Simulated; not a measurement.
# BaFeO3, PBE0: a self-consistent calculation at fixed positions

Program: an electronic-structure code (development build), plane waves with its own PAW datasets. The cell is a known structure type with other elements put in, at an estimated volume. It was generated, and needn't be a real material.

## Input

Lengths are in Å, energies in eV and positions fractional. Keys for the starting density, mixing and convergence are left out.

```yaml
crystal:
  lattice:
    - [3.93679511, 0.0, 0.0]
    - [0.0, 3.93679511, 0.0]
    - [0.0, 0.0, 3.93679511]
  atoms:
    - { symbol: Ba, position: [0.0, 0.0, 0.0], spin: 0.0 }
    - { symbol: Fe, position: [0.5, 0.5, 0.5], spin: 4.0 }
    - { symbol: O, position: [0.0, 0.5, 0.5], spin: 0.0 }
    - { symbol: O, position: [0.5, 0.0, 0.5], spin: 0.0 }
    - { symbol: O, position: [0.5, 0.5, 0.0], spin: 0.0 }
kpoints:
  mp_grid: { grid: [5, 5, 5], shift: [0, 0, 0] }
magnetization:
  spin_polarized: true
scf:
  occupations: { method: fermi_dirac, width: 0.0323 }
hamiltonian:
  pseudopotentials: { kind: paw }
  xc: pbe0
basis:
  ecutwfc: 420
```

## Result

- Free energy: -12136.5526 eV per cell, -2427.3105 eV per atom (its zero depends on the PAW datasets)
- Energy extrapolated to zero smearing: -12136.5516 eV per cell
- Valence electrons: 44
- k-points at the start of the run: 10
- Spin: collinear
- Total spin moment of the cell: about 4.0 μB

Electrons near each atom are the smooth valence density's integral over a sphere (radii in Å: Ba 1.40, Fe 1.40, O 0.95). The spheres may overlap, only waves up to 11 Å⁻¹ are summed, and the values aren't ionic charges. The spin moments are the program's own, from other spheres that don't overlap.

| Atom | Electrons | Spin moment, μB |
|---|---|---|
| Ba 1 | 7.45 | 0.00 |
| Fe 2 | 16.09 | 3.63 |
| O 3 | 5.69 | 0.03 |
| O 4 | 5.69 | 0.03 |
| O 5 | 5.69 | 0.03 |

Long-wave Fourier components of the smooth valence density, as its integral over the cell times exp(-iG·r), in electrons:

| h k l | d, Å | Re | Im |
|---|---|---|---|
| 0 0 1 | 3.937 | -12.5 | 0.00 |
| 0 1 0 | 3.937 | -12.5 | 0.00 |
| 1 0 0 | 3.937 | -12.5 | 0.00 |
| 0 1 1 | 2.784 | 9.26 | 0.00 |
| 0 1 -1 | 2.784 | 9.26 | 0.00 |
| 1 0 1 | 2.784 | 9.26 | 0.00 |
| 1 0 -1 | 2.784 | 9.26 | 0.00 |
| 1 1 0 | 2.784 | 9.26 | 0.00 |
| 1 -1 0 | 2.784 | 9.26 | 0.00 |
| 1 1 1 | 2.273 | 3.11 | 0.00 |
| 1 1 -1 | 2.273 | 3.11 | 0.00 |
| 1 -1 1 | 2.273 | 3.11 | 0.00 |
| 1 -1 -1 | 2.273 | 3.11 | 0.00 |
| 0 0 2 | 1.968 | 17.9 | 0.00 |

This state isn't known to be the ground state. A hybrid can settle in a wrong state on a partly filled d or f shell, so these values are doubtful.
